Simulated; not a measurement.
# Cu2O4H4, r2SCAN: a self-consistent calculation at fixed positions

Program: an electronic-structure code (development build), plane waves with its own PAW datasets. The cell is strained, with displaced atoms. It was generated, and needn't be a real material.

## Input

Lengths are in Å, energies in eV and positions fractional. Keys for the starting density, mixing and convergence are left out.

```yaml
crystal:
  lattice:
    - [2.928036, -0.017528, 0.00175]
    - [1.495519, -5.250251, 0.01467]
    - [-0.003121, 0.013691, -5.238059]
  atoms:
    - { symbol: Cu, position: [0.201489, 0.635434, 0.734752] }
    - { symbol: Cu, position: [0.806443, 0.37254, 0.240309] }
    - { symbol: O, position: [0.555165, 0.883997, 0.749257] }
    - { symbol: O, position: [0.448406, 0.117672, 0.241558] }
    - { symbol: O, position: [0.826797, 0.39193, 0.800139] }
    - { symbol: O, position: [0.213827, 0.581581, 0.297052] }
    - { symbol: H, position: [0.509955, 0.988503, 0.577123] }
    - { symbol: H, position: [0.486782, 0.017382, 0.080839] }
    - { symbol: H, position: [0.918761, 0.190263, 0.796138] }
    - { symbol: H, position: [0.095363, 0.801793, 0.30473] }
kpoints:
  mp_grid: { grid: [6, 4, 4], shift: [0.5, 0.5, 0.0] }
magnetization:
  spin_polarized: false
scf:
  occupations: { method: fermi_dirac }
  lower_state_search: "off"
hamiltonian:
  pseudopotentials: { kind: paw }
  xc: r2scan
basis:
  ecutwfc: 500
```

## Result

- Free energy: -15597.3697 eV per cell, -1559.7370 eV per atom (its zero depends on the PAW datasets)
- Energy extrapolated to zero smearing: -15597.3092 eV per cell
- Valence electrons: 66
- k-points at the start of the run: 48
- Spin: not polarised

Electrons near each atom are the smooth valence density's integral over a sphere (radii in Å: Cu 1.40, O 0.95, H 0.66). The spheres may overlap, only waves up to 11 Å⁻¹ are summed, and the values aren't ionic charges.

| Atom | Electrons |
|---|---|
| Cu 1 | 18.94 |
| Cu 2 | 19.28 |
| O 3 | 5.81 |
| O 4 | 5.86 |
| O 5 | 5.78 |
| O 6 | 5.76 |
| H 7 | 0.85 |
| H 8 | 1.00 |
| H 9 | 0.85 |
| H 10 | 0.68 |

Long-wave Fourier components of the smooth valence density, as the integral over the cell of the density times exp(-iG·r), in electrons:

| h k l | d, Å | Re | Im |
|---|---|---|---|
| 0 1 0 | 5.241 | -22.1 | -0.26 |
| 0 0 1 | 5.238 | -0.26 | -0.04 |
| 0 1 -1 | 3.715 | 23.9 | -5.28 |
| 0 1 1 | 3.695 | -22.7 | -3.07 |
| 1 1 0 | 2.829 | 7.29 | -0.65 |
| 1 0 0 | 2.811 | 3.78 | -0.56 |
| 0 2 0 | 2.621 | 1.81 | 0.53 |
| 0 0 2 | 2.619 | -41.7 | -0.31 |
| 1 1 -1 | 2.492 | 11.9 | -4.87 |
| 1 1 1 | 2.486 | -13.1 | -3.28 |
| 1 0 1 | 2.477 | 15.1 | 4.40 |
| 1 0 -1 | 2.477 | -15.0 | 3.77 |
| 0 2 -1 | 2.349 | -12.1 | 5.80 |
| 0 1 -2 | 2.348 | 15.8 | 1.60 |

This state isn't known to be the ground state.
